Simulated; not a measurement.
# In5YbRh, PBE with spin-orbit coupling: a self-consistent calculation at fixed positions

Program: an electronic-structure code (development build), plane waves with its own PAW datasets. The cell is strained, with displaced atoms. It was generated, and needn't be a real material.

## Input

Lengths are in Å, energies in eV and positions fractional. Keys for the starting density, mixing and convergence are left out.

```yaml
crystal:
  lattice:
    - [4.657715, 0.01841, 0.009807]
    - [0.01841, 4.651645, -0.001695]
    - [0.015883, -0.002744, 7.530034]
  atoms:
    - { symbol: In, position: [0.497008, 0.517921, 0.997304] }
    - { symbol: Yb, position: [0.024155, 0.007881, 0.001573], spin: 1, spin_axis: [0.99999, 0.00395, 0.00211] }
    - { symbol: Rh, position: [0.995902, 0.97132, 0.496754], spin: 1, spin_axis: [0.99999, 0.00395, 0.00211] }
    - { symbol: In, position: [0.525183, 0.004823, 0.311079] }
    - { symbol: In, position: [0.005218, 0.531296, 0.307181] }
    - { symbol: In, position: [0.486334, 0.004024, 0.690917] }
    - { symbol: In, position: [0.985546, 0.511763, 0.691456] }
kpoints:
  mp_grid: { grid: [4, 4, 3], shift: [0.0, 0.5, 0.0] }
magnetization:
  noncollinear: true
  spin_orbit: true
scf:
  occupations: { method: fermi_dirac, width: 0.0119 }
hamiltonian:
  pseudopotentials: { kind: paw_fr }
  xc: pbe
basis:
  ecutwfc: 420
```

## Result

- Free energy: -48216.7197 eV per cell, -6888.1028 eV per atom (its zero depends on the PAW datasets)
- Energy extrapolated to zero smearing: -48216.7179 eV per cell
- Valence electrons: 106
- k-points at the start of the run: 48
- Spin: spinor wavefunctions, with every site's spin moment under 0.01 μB

Electrons near each atom are the smooth valence density's integral over a sphere (radii in Å: In 1.40, Yb 1.40, Rh 1.40). The spheres may overlap, only waves up to 11 Å⁻¹ are summed, and the values aren't ionic charges.

| Atom | Electrons |
|---|---|
| In 1 | 11.47 |
| Yb 2 | 22.03 |
| Rh 3 | 16.43 |
| In 4 | 11.54 |
| In 5 | 11.58 |
| In 6 | 11.52 |
| In 7 | 11.54 |

Long-wave Fourier components of the smooth valence density, as its integral over the cell times exp(-iG·r), in electrons:

| h k l | d, Å | Re | Im |
|---|---|---|---|
| 0 0 1 | 7.530 | 1.28 | -0.33 |
| 1 0 0 | 4.658 | 23.8 | -1.56 |
| 0 1 0 | 4.652 | 23.9 | 4.81 |
| 1 0 1 | 3.969 | -2.49 | -4.63 |
| 0 1 -1 | 3.959 | -4.57 | -2.25 |
| 0 1 1 | 3.956 | -2.49 | -3.61 |
| 1 0 -1 | 3.954 | -4.49 | -3.04 |
| 0 0 2 | 3.765 | 13.6 | 0.50 |
| 1 1 0 | 3.304 | 4.01 | 0.92 |
| 1 -1 0 | 3.278 | 4.31 | -5.02 |
| 1 1 1 | 3.029 | 27.5 | -7.76 |
| 1 1 -1 | 3.023 | 20.4 | -6.62 |
| 1 -1 1 | 3.010 | 25.6 | 1.52 |
| 1 -1 -1 | 3.002 | 22.3 | 2.08 |

This state isn't known to be the ground state.
